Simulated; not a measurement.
# Mn8Zr3, a composed functional: a self-consistent calculation at fixed positions

Program: an electronic-structure code (development build), plane waves with its own PAW datasets. The cell is a crystal's, with a point defect. It was generated, and needn't be a real material.

## Input

Lengths are in Å, energies in eV and positions fractional. Keys for the starting density, mixing and convergence are left out.

```yaml
crystal:
  lattice:
    - [2.447578, 4.270291, 0.012852]
    - [-2.552936, 4.331119, 0.111772]
    - [-0.162469, 0.118176, 8.212249]
  atoms:
    - { symbol: Mn, position: [0.016396, 0.996101, 0.012184] }
    - { symbol: Mn, position: [0.005584, 0.015081, 0.50325] }
    - { symbol: Mn, position: [0.805721, 0.852091, 0.256448] }
    - { symbol: Mn, position: [0.176058, 0.632291, 0.765205] }
    - { symbol: Mn, position: [0.335522, 0.816577, 0.249837] }
    - { symbol: Mn, position: [0.148223, 0.185907, 0.764875] }
    - { symbol: Mn, position: [0.83377, 0.360967, 0.264843] }
    - { symbol: Mn, position: [0.664899, 0.171358, 0.748336] }
    - { symbol: Zr, position: [0.346524, 0.331288, 0.055145] }
    - { symbol: Zr, position: [0.662298, 0.665451, 0.569635] }
    - { symbol: Zr, position: [0.339818, 0.314366, 0.440427] }
kpoints:
  mp_grid: { grid: [4, 4, 3], shift: [0.5, 0.5, 0.0] }
magnetization:
  spin_polarized: false
scf:
  occupations: { method: fermi_dirac }
  lower_state_search: "off"
hamiltonian:
  pseudopotentials: { kind: paw }
  xc:
    exchange: { pbe: { weight: 1.0, kappa: 0.995, mu: 0.1865 } }
    correlation: lda
basis:
  ecutwfc: 420
```

## Result

- Free energy: -43947.4430 eV per cell, -3995.2221 eV per atom (its zero depends on the PAW datasets)
- Energy extrapolated to zero smearing: -43947.1706 eV per cell
- Valence electrons: 156
- k-points at the start of the run: 24
- Spin: not polarised

Electrons near each atom are the smooth valence density's integral over a sphere (radii in Å: Mn 1.40, Zr 1.40). The spheres may overlap, only waves up to 11 Å⁻¹ are summed, and the values aren't ionic charges.

| Atom | Electrons |
|---|---|
| Mn 1 | 14.70 |
| Mn 2 | 14.84 |
| Mn 3 | 14.84 |
| Mn 4 | 14.77 |
| Mn 5 | 14.88 |
| Mn 6 | 14.84 |
| Mn 7 | 14.84 |
| Mn 8 | 14.81 |
| Zr 9 | 10.06 |
| Zr 10 | 10.13 |
| Zr 11 | 10.18 |

Long-wave Fourier components of the smooth valence density, as its integral over the cell times exp(-iG·r), in electrons:

| h k l | d, Å | Re | Im |
|---|---|---|---|
| 0 0 1 | 8.205 | -9.01 | -3.87 |
| 0 1 0 | 4.365 | 20.2 | -10.0 |
| 1 1 0 | 4.298 | 21.6 | 4.35 |
| 1 0 0 | 4.276 | 22.0 | -6.99 |
| 0 0 2 | 4.103 | -31.1 | -0.52 |
| 0 1 1 | 3.933 | 19.3 | -5.88 |
| 1 1 1 | 3.852 | -10.7 | 8.38 |
| 1 0 -1 | 3.823 | -10.0 | -12.8 |
| 0 1 -1 | 3.778 | -13.6 | -1.64 |
| 1 1 -1 | 3.764 | 18.1 | 7.19 |
| 1 0 1 | 3.762 | 17.3 | -6.85 |
| 0 1 2 | 3.064 | 14.4 | -5.35 |
| 1 1 2 | 3.010 | 3.75 | 1.12 |
| 1 0 -2 | 2.990 | 0.10 | -10.6 |

This state isn't known to be the ground state.
